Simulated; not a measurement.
# Os2Sb4, a composed functional: a self-consistent calculation at fixed positions

Program: an electronic-structure code (development build), plane waves with its own PAW datasets. The cell matches entry 4340967 of the Crystallography Open Database, at 0.962 times its volume per atom.

## Input

Lengths are in Å, energies in eV and positions fractional. Keys for the starting density, mixing and convergence are left out.

```yaml
crystal:
  lattice:
    - [5.86272086, 0.0, 0.0]
    - [0.0, 6.61109869, 0.0]
    - [0.0, 0.0, 3.16372286]
  atoms:
    - { symbol: Os, position: [0.0, 0.0, 0.0] }
    - { symbol: Os, position: [0.5, 0.5, 0.5] }
    - { symbol: Sb, position: [0.18045, 0.35889, 0.0] }
    - { symbol: Sb, position: [0.81955, 0.64111, 0.0] }
    - { symbol: Sb, position: [0.68045, 0.14111, 0.5] }
    - { symbol: Sb, position: [0.31955, 0.85889, 0.5] }
kpoints:
  mp_grid: { grid: [3, 3, 6], shift: [0.5, 0.5, 0.0] }
magnetization:
  spin_polarized: false
scf:
  occupations: { method: fermi_dirac }
hamiltonian:
  pseudopotentials: { kind: paw }
  xc:
    exchange: { pbe: { weight: 1.0, kappa: 1.103, mu: 0.1997 } }
    correlation: { pbesol: 1.0 }
basis:
  ecutwfc: 420
```

## Result

- Free energy: -48674.2481 eV per cell, -8112.3747 eV per atom (its zero depends on the PAW datasets)
- Energy extrapolated to zero smearing: -48674.2440 eV per cell
- Valence electrons: 92
- k-points at the start of the run: 16
- Spin: not polarised

Electrons near each atom are the smooth valence density's integral over a sphere (radii in Å: Os 1.40, Sb 1.40). The spheres may overlap, only waves up to 11 Å⁻¹ are summed, and the values aren't ionic charges.

| Atom | Electrons |
|---|---|
| Os 1 | 15.12 |
| Os 2 | 15.12 |
| Sb 3 | 13.36 |
| Sb 4 | 13.36 |
| Sb 5 | 13.36 |
| Sb 6 | 13.36 |

Long-wave Fourier components of the smooth valence density, as its integral over the cell times exp(-iG·r), in electrons:

| h k l | d, Å | Re | Im |
|---|---|---|---|
| 1 1 0 | 4.386 | 12.2 | 0.00 |
| 1 -1 0 | 4.386 | 12.2 | 0.00 |
| 0 2 0 | 3.305 | 12.3 | 0.00 |
| 2 0 0 | 2.931 | -4.56 | 0.00 |
| 1 2 0 | 2.879 | 30.2 | 0.00 |
| 1 -2 0 | 2.879 | -30.2 | 0.00 |
| 0 1 1 | 2.854 | -4.18 | 0.00 |
| 0 1 -1 | 2.854 | -4.18 | 0.00 |
| 1 0 1 | 2.784 | 31.2 | 0.00 |
| 1 0 -1 | 2.784 | 31.2 | 0.00 |
| 2 1 0 | 2.680 | -19.1 | 0.00 |
| 2 -1 0 | 2.680 | 19.1 | 0.00 |
| 1 1 1 | 2.566 | -21.7 | 0.00 |
| 1 1 -1 | 2.566 | -21.7 | 0.00 |

This state isn't known to be the ground state.
